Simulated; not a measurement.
# Ni2Cr4O8, r2SCAN +U: a self-consistent calculation at fixed positions

Program: an electronic-structure code (development build), plane waves with its own PAW datasets. The cell matches entry 2009226 of the Crystallography Open Database, at 1.029 times its volume per atom.

## Input

Lengths are in Å, energies in eV and positions fractional. Keys for the starting density, mixing and convergence are left out.

```yaml
crystal:
  lattice:
    - [0.0, 4.19390172, 4.19390172]
    - [4.19390172, 0.0, 4.19390172]
    - [4.19390172, 4.19390172, 0.0]
  atoms:
    - { symbol: Ni, position: [0.375, 0.375, 0.375] }
    - { symbol: Ni, position: [0.625, 0.625, 0.625] }
    - { symbol: Cr, position: [0.0, 0.0, 0.5] }
    - { symbol: Cr, position: [0.0, 0.5, 0.0] }
    - { symbol: Cr, position: [0.0, 0.0, 0.0] }
    - { symbol: Cr, position: [0.5, 0.0, 0.0] }
    - { symbol: O, position: [0.2386, 0.2385, 0.2385] }
    - { symbol: O, position: [0.2156, 0.7615, 0.7614] }
    - { symbol: O, position: [0.2385, 0.2386, 0.7844] }
    - { symbol: O, position: [0.7615, 0.2156, 0.7615] }
    - { symbol: O, position: [0.7844, 0.2385, 0.2385] }
    - { symbol: O, position: [0.7615, 0.7614, 0.7615] }
    - { symbol: O, position: [0.2385, 0.7844, 0.2386] }
    - { symbol: O, position: [0.7614, 0.7615, 0.2156] }
kpoints:
  mp_grid: { grid: [4, 4, 4], shift: [0.0, 0.0, 0.0] }
magnetization:
  spin_polarized: false
scf:
  occupations: { method: fermi_dirac, width: 0.0138 }
  lower_state_search: "off"
hamiltonian:
  pseudopotentials: { kind: paw }
  xc: r2scan
  hubbard:
    projectors: all-electron-ortho-atomic
    sites:
      - { species: Cr, l: d, u: 4.35, j: 0.76 }
      - { species: Ni, l: d, u: 3.59, j: 0.44 }
basis:
  ecutwfc: 500
```

## Result

- Free energy: -29749.4713 eV per cell, -2124.9622 eV per atom (its zero depends on the PAW datasets)
- Energy extrapolated to zero smearing: -29749.4644 eV per cell
- Valence electrons: 140
- k-points at the start of the run: 13
- Spin: not polarised

Electrons near each atom are the smooth valence density's integral over a sphere (radii in Å: Ni 1.38, Cr 1.40, O 0.95). The spheres may overlap, only waves up to 11 Å⁻¹ are summed, and the values aren't ionic charges.

| Atom | Electrons |
|---|---|
| Ni 1 | 17.69 |
| Ni 2 | 17.69 |
| Cr 3 | 13.92 |
| Cr 4 | 13.92 |
| Cr 5 | 13.92 |
| Cr 6 | 13.92 |
| O 7 | 5.73 |
| O 8 | 5.73 |
| O 9 | 5.73 |
| O 10 | 5.73 |
| O 11 | 5.73 |
| O 12 | 5.73 |
| O 13 | 5.73 |
| O 14 | 5.73 |

Eigenvalues of the Hubbard occupation matrices (for one spin):

- Ni 1 3d: 0.78 0.78 0.79 0.98 0.98
- Ni 2 3d: 0.78 0.78 0.79 0.98 0.98
- Cr 3 3d: 0.22 0.23 0.43 0.45 0.88
- Cr 4 3d: 0.22 0.23 0.43 0.45 0.88
- Cr 5 3d: 0.22 0.23 0.43 0.45 0.88
- Cr 6 3d: 0.22 0.23 0.43 0.45 0.88

Long-wave Fourier components of the smooth valence density, as its integral over the cell times exp(-iG·r), in electrons:

| h k l | d, Å | Re | Im |
|---|---|---|---|
| 0 0 1 | 4.843 | 5.34 | 0.00 |
| 0 1 0 | 4.843 | 5.34 | 0.00 |
| 1 0 0 | 4.843 | 5.34 | 0.00 |
| 1 1 1 | 4.843 | -5.34 | 0.00 |
| 0 1 -1 | 2.966 | 27.8 | 0.00 |
| 1 0 -1 | 2.966 | 27.8 | 0.00 |
| 1 1 2 | 2.966 | -27.8 | 0.00 |
| 1 2 1 | 2.966 | -27.8 | 0.00 |
| 1 -1 0 | 2.966 | 27.8 | 0.00 |
| 2 1 1 | 2.966 | -27.8 | 0.00 |
| 0 1 2 | 2.529 | 32.7 | 0.00 |
| 0 2 1 | 2.529 | 32.7 | 0.00 |
| 1 0 2 | 2.529 | 32.7 | 0.00 |
| 1 1 -1 | 2.529 | -32.7 | 0.00 |

A later search on this cell and these settings reached a state 54 meV per atom lower, so the state above isn't the ground state.
